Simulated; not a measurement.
# NBi3, PBE: a self-consistent calculation at fixed positions

Program: an electronic-structure code (development build), plane waves with its own PAW datasets. The cell is a known structure type with other elements put in, at an estimated volume. It was generated, and needn't be a real material.

## Input

Lengths are in Å, energies in eV and positions fractional. Keys for the starting density, mixing and convergence are left out.

```yaml
crystal:
  lattice:
    - [5.059256, 0.0, 0.0]
    - [0.0, 5.059256, 0.0]
    - [0.0, 0.0, 5.059256]
  atoms:
    - { symbol: "N", position: [0.0, 0.0, 0.0] }
    - { symbol: Bi, position: [0.5, 0.0, 0.0] }
    - { symbol: Bi, position: [0.0, 0.5, 0.0] }
    - { symbol: Bi, position: [0.0, 0.0, 0.5] }
kpoints:
  mp_grid: { grid: [4, 4, 4], shift: [0.0, 0.0, 0.0] }
magnetization:
  spin_polarized: false
scf:
  occupations: { method: fermi_dirac }
  lower_state_search: "off"
hamiltonian:
  pseudopotentials: { kind: paw }
  xc: pbe
basis:
  ecutwfc: 420
```

## Result

- Free energy: -37570.1229 eV per cell, -9392.5307 eV per atom (its zero depends on the PAW datasets)
- Energy extrapolated to zero smearing: -37570.0333 eV per cell
- Valence electrons: 50
- k-points at the start of the run: 10
- Spin: not polarised

Electrons near each atom are the smooth valence density's integral over a sphere (radii in Å: N 1.02, Bi 1.40). The spheres may overlap, only waves up to 11 Å⁻¹ are summed, and the values aren't ionic charges.

| Atom | Electrons |
|---|---|
| N 1 | 4.65 |
| Bi 2 | 12.66 |
| Bi 3 | 12.66 |
| Bi 4 | 12.66 |

Long-wave Fourier components of the smooth valence density, as its integral over the cell times exp(-iG·r), in electrons:

| h k l | d, Å | Re | Im |
|---|---|---|---|
| 0 0 1 | 5.059 | 15.9 | 0.00 |
| 0 1 0 | 5.059 | 15.9 | 0.00 |
| 1 0 0 | 5.059 | 15.9 | 0.00 |
| 0 1 1 | 3.577 | -5.39 | 0.00 |
| 0 1 -1 | 3.577 | -5.39 | 0.00 |
| 1 0 1 | 3.577 | -5.39 | 0.00 |
| 1 0 -1 | 3.577 | -5.39 | 0.00 |
| 1 1 0 | 3.577 | -5.39 | 0.00 |
| 1 -1 0 | 3.577 | -5.39 | 0.00 |
| 1 1 1 | 2.921 | -19.5 | 0.00 |
| 1 1 -1 | 2.921 | -19.5 | 0.00 |
| 1 -1 1 | 2.921 | -19.5 | 0.00 |
| 1 -1 -1 | 2.921 | -19.5 | 0.00 |
| 0 0 2 | 2.530 | 22.1 | 0.00 |

This state isn't known to be the ground state.
